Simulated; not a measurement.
# SiHfPd, PBE: a self-consistent calculation at fixed positions

Program: an electronic-structure code (development build), plane waves with its own PAW datasets. The cell is a crystal's, with a point defect. It was generated, and needn't be a real material.

## Input

Lengths are in Å, energies in eV and positions fractional. Keys for the starting density, mixing and convergence are left out.

```yaml
crystal:
  lattice:
    - [-0.018729, 2.93288, 2.838668]
    - [2.895451, -0.070309, 2.890248]
    - [2.864633, 2.953642, -0.039491]
  atoms:
    - { symbol: Si, position: [0.512034, 0.544788, 0.46495] }
    - { symbol: Hf, position: [0.01304, 0.969346, 0.035693] }
    - { symbol: Pd, position: [0.273503, 0.221512, 0.249049] }
kpoints:
  mp_grid: { grid: [5, 5, 5], shift: [0.0, 0.0, 0.0] }
magnetization:
  spin_polarized: false
scf:
  occupations: { method: gaussian, width: 0.0249 }
hamiltonian:
  pseudopotentials: { kind: paw }
  xc: pbe
basis:
  ecutwfc: 420
```

## Result

- Free energy: -23331.2350 eV per cell, -7777.0783 eV per atom (its zero depends on the PAW datasets)
- Energy extrapolated to zero smearing: -23331.2350 eV per cell
- Valence electrons: 48
- k-points at the start of the run: 63
- Spin: not polarised

Electrons near each atom are the smooth valence density's integral over a sphere (radii in Å: Si 1.40, Hf 1.40, Pd 1.40). The spheres may overlap, only waves up to 11 Å⁻¹ are summed, and the values aren't ionic charges.

| Atom | Electrons |
|---|---|
| Si 1 | 3.74 |
| Hf 2 | 24.37 |
| Pd 3 | 18.07 |

Long-wave Fourier components of the smooth valence density, as the integral over the cell of the density times exp(-iG·r), in electrons:

| h k l | d, Å | Re | Im |
|---|---|---|---|
| 0 1 0 | 3.425 | 19.3 | -8.53 |
| 0 0 1 | 3.378 | 16.9 | -17.2 |
| 1 0 0 | 3.346 | 15.2 | -13.9 |
| 1 1 1 | 3.319 | 16.5 | 10.6 |
| 1 0 1 | 2.977 | 6.14 | -3.43 |
| 0 1 1 | 2.889 | 6.86 | -2.69 |
| 1 1 0 | 2.883 | 6.48 | 1.17 |
| 0 1 -1 | 2.104 | 19.6 | 6.52 |
| 1 -1 0 | 2.091 | 19.8 | -5.96 |
| 1 1 2 | 2.056 | 19.5 | -3.80 |
| 1 2 1 | 2.045 | 19.8 | 2.60 |
| 2 1 1 | 2.040 | 19.7 | -3.24 |
| 1 0 -1 | 2.037 | 19.7 | 0.58 |
| 1 -1 1 | 1.810 | 7.58 | -10.9 |

This state isn't known to be the ground state.
